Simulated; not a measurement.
# Cr4Ga2, PBE: a self-consistent calculation at fixed positions

Program: an electronic-structure code (development build), plane waves with its own PAW datasets. The cell is a known structure type with other elements put in, at an estimated volume. It was generated, and needn't be a real material.

## Input

Lengths are in Å, energies in eV and positions fractional. Keys for the starting density, mixing and convergence are left out.

```yaml
crystal:
  lattice:
    - [4.60087, 0.0, 0.0]
    - [2.300435, -4.811651, 0.0]
    - [0.0, 0.0, -4.401183]
  atoms:
    - { symbol: Cr, position: [0.412, 0.176, 0.75] }
    - { symbol: Cr, position: [0.588, 0.824, 0.25] }
    - { symbol: Ga, position: [0.0763, 0.8474, 0.75] }
    - { symbol: Ga, position: [0.9237, 0.1526, 0.25] }
    - { symbol: Cr, position: [0.757, 0.486, 0.75] }
    - { symbol: Cr, position: [0.243, 0.514, 0.25] }
kpoints:
  mp_grid: { grid: [4, 4, 4], shift: [0.0, 0.5, 0.5] }
magnetization:
  spin_polarized: false
scf:
  occupations: { method: fermi_dirac }
  lower_state_search: "off"
hamiltonian:
  pseudopotentials: { kind: paw }
  xc: pbe
basis:
  ecutwfc: 420
```

## Result

- Free energy: -21073.6753 eV per cell, -3512.2792 eV per atom (its zero depends on the PAW datasets)
- Energy extrapolated to zero smearing: -21073.5465 eV per cell
- Valence electrons: 82
- k-points at the start of the run: 12
- Spin: not polarised

Electrons near each atom are the smooth valence density's integral over a sphere (radii in Å: Cr 1.40, Ga 1.40). The spheres may overlap, only waves up to 11 Å⁻¹ are summed, and the values aren't ionic charges.

| Atom | Electrons |
|---|---|
| Cr 1 | 13.16 |
| Cr 2 | 13.16 |
| Ga 3 | 12.05 |
| Ga 4 | 12.05 |
| Cr 5 | 13.12 |
| Cr 6 | 13.12 |

Long-wave Fourier components of the smooth valence density, as its integral over the cell times exp(-iG·r), in electrons:

| h k l | d, Å | Re | Im |
|---|---|---|---|
| 0 1 0 | 4.812 | -0.27 | 0.00 |
| 1 0 0 | 4.151 | 0.66 | 0.00 |
| 1 1 0 | 4.151 | 0.66 | 0.00 |
| 0 1 1 | 3.248 | 3.86 | 0.00 |
| 0 1 -1 | 3.248 | -3.86 | 0.00 |
| 1 0 1 | 3.020 | -0.49 | 0.00 |
| 1 0 -1 | 3.020 | 0.49 | 0.00 |
| 1 1 1 | 3.020 | 0.49 | 0.00 |
| 1 1 -1 | 3.020 | -0.49 | 0.00 |
| 1 -1 0 | 2.631 | 1.51 | 0.00 |
| 1 2 0 | 2.631 | 1.51 | 0.00 |
| 0 2 0 | 2.406 | 0.59 | 0.00 |
| 2 1 0 | 2.300 | 45.5 | 0.00 |
| 1 -1 1 | 2.259 | 44.4 | 0.00 |

This state isn't known to be the ground state.
